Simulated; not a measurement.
# Li2SnTl, a composed functional: a self-consistent calculation at fixed positions

Program: an electronic-structure code (development build), plane waves with its own PAW datasets. The cell is a known structure type with other elements put in, at an estimated volume, with no exact symmetry. It was generated, and needn't be a real material.

## Input

Lengths are in Å, energies in eV and positions fractional. Keys for the starting density, mixing and convergence are left out.

```yaml
crystal:
  lattice:
    - [-2.37e-05, 3.3798324, 3.42754088]
    - [3.40516574, 0.00952136, 3.41799583]
    - [3.40256793, 3.36768954, 0.01211818]
  atoms:
    - { symbol: Li, position: [0.243796, 0.250845, 0.209276] }
    - { symbol: Li, position: [0.704097, 0.821868, 0.739126] }
    - { symbol: Sn, position: [0.529892, 0.458235, 0.500446] }
    - { symbol: Tl, position: [0.024622, 0.981885, 0.010424] }
kpoints:
  mp_grid: { grid: [5, 5, 5], shift: [0.0, 0.0, 0.5] }
magnetization:
  spin_polarized: false
scf:
  occupations: { method: gaussian, width: 0.046 }
  lower_state_search: "off"
hamiltonian:
  pseudopotentials: { kind: paw }
  xc: { exchange: { pbe: 0.18, rpbe: 0.82 }, correlation: lyp }
basis:
  ecutwfc: 420
```

## Result

- Free energy: -17879.9843 eV per cell, -4469.9961 eV per atom (its zero depends on the PAW datasets)
- Energy extrapolated to zero smearing: -17879.9834 eV per cell
- Valence electrons: 33
- k-points at the start of the run: 63
- Spin: not polarised

Electrons near each atom are the smooth valence density's integral over a sphere (radii in Å: Li 1.40, Sn 1.40, Tl 1.40). The spheres may overlap, only waves up to 11 Å⁻¹ are summed, and the values aren't ionic charges.

| Atom | Electrons |
|---|---|
| Li 1 | 2.76 |
| Li 2 | 2.83 |
| Sn 3 | 12.30 |
| Tl 4 | 11.37 |

Long-wave Fourier components of the smooth valence density, as its integral over the cell times exp(-iG·r), in electrons:

| h k l | d, Å | Re | Im |
|---|---|---|---|
| 1 0 0 | 3.930 | -1.65 | 0.41 |
| 1 1 1 | 3.930 | -2.04 | -1.73 |
| 0 1 0 | 3.915 | 0.06 | -1.80 |
| 0 0 1 | 3.911 | -0.79 | -0.47 |
| 1 1 0 | 3.417 | 13.0 | 0.62 |
| 0 1 1 | 3.404 | 12.8 | 2.97 |
| 1 0 1 | 3.369 | 12.7 | -4.71 |
| 1 2 1 | 2.412 | 14.3 | 1.79 |
| 1 0 -1 | 2.410 | 14.8 | -1.65 |
| 2 1 1 | 2.407 | 14.6 | -1.25 |
| 1 -1 0 | 2.395 | 13.6 | -3.01 |
| 1 1 2 | 2.393 | 14.5 | 0.37 |
| 0 1 -1 | 2.391 | 14.2 | 1.38 |
| 2 2 1 | 2.061 | -0.53 | -1.35 |

This state isn't known to be the ground state.
